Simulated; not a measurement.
# CaMgC2N6, r2SCAN: a self-consistent calculation at fixed positions

Program: an electronic-structure code (development build), plane waves with its own PAW datasets. The cell is a known structure type with other elements put in, at an estimated volume. It was generated, and needn't be a real material.

## Input

Lengths are in Å, energies in eV and positions fractional. Keys for the starting density, mixing and convergence are left out.

```yaml
crystal:
  lattice:
    - [4.848049, 0.0, 0.0]
    - [-2.424024, 4.198535, 0.0]
    - [-2.424024, 1.399508, 5.393555]
  atoms:
    - { symbol: Ca, position: [0.0, 0.0, 0.0] }
    - { symbol: Mg, position: [0.5, 0.5, 0.5] }
    - { symbol: C, position: [0.24298, 0.75702, 0.72894] }
    - { symbol: C, position: [0.75702, 0.24298, 0.27106] }
    - { symbol: "N", position: [0.4909, 0.7199, 0.732] }
    - { symbol: "N", position: [0.2801, 0.039, 0.732] }
    - { symbol: "N", position: [0.961, 0.5091, 0.732] }
    - { symbol: "N", position: [0.5091, 0.2801, 0.268] }
    - { symbol: "N", position: [0.7199, 0.961, 0.268] }
    - { symbol: "N", position: [0.039, 0.4909, 0.268] }
kpoints:
  mp_grid: { grid: [5, 5, 4], shift: [0.0, 0.0, 0.5] }
magnetization:
  spin_polarized: false
scf:
  occupations: { method: fermi_dirac }
  lower_state_search: "off"
hamiltonian:
  pseudopotentials: { kind: paw }
  xc: r2scan
basis:
  ecutwfc: 500
```

## Result

- Free energy: -6555.7937 eV per cell, -655.5794 eV per atom (its zero depends on the PAW datasets)
- Energy extrapolated to zero smearing: -6555.6864 eV per cell
- Valence electrons: 58
- k-points at the start of the run: 50
- Spin: not polarised

Electrons near each atom are the smooth valence density's integral over a sphere (radii in Å: Ca 1.40, Mg 1.40, C 1.06, N 1.02). The spheres may overlap, only waves up to 11 Å⁻¹ are summed, and the values aren't ionic charges.

| Atom | Electrons |
|---|---|
| Ca 1 | 8.58 |
| Mg 2 | 9.68 |
| C 3 | 5.78 |
| C 4 | 5.78 |
| N 5 | 5.12 |
| N 6 | 5.12 |
| N 7 | 5.12 |
| N 8 | 5.12 |
| N 9 | 5.12 |
| N 10 | 5.12 |

Long-wave Fourier components of the smooth valence density, as its integral over the cell times exp(-iG·r), in electrons:

| h k l | d, Å | Re | Im |
|---|---|---|---|
| 0 0 1 | 5.394 | -4.56 | 0.00 |
| 0 1 0 | 4.064 | -2.60 | 0.00 |
| 1 0 0 | 4.064 | -2.60 | 0.00 |
| 1 -1 -1 | 4.064 | -2.60 | 0.00 |
| 0 1 1 | 3.727 | 3.28 | 0.00 |
| 1 0 -1 | 3.727 | 3.28 | 0.00 |
| 1 -1 0 | 3.727 | 3.28 | 0.00 |
| 0 1 -1 | 2.913 | 21.9 | 0.00 |
| 1 0 1 | 2.913 | 21.9 | 0.00 |
| 1 -1 -2 | 2.913 | 21.9 | 0.00 |
| 0 0 2 | 2.697 | -9.66 | 0.00 |
| 0 1 2 | 2.563 | 1.34 | 0.00 |
| 1 0 -2 | 2.563 | 1.34 | 0.00 |
| 1 -1 1 | 2.563 | 1.34 | 0.00 |

This state isn't known to be the ground state.
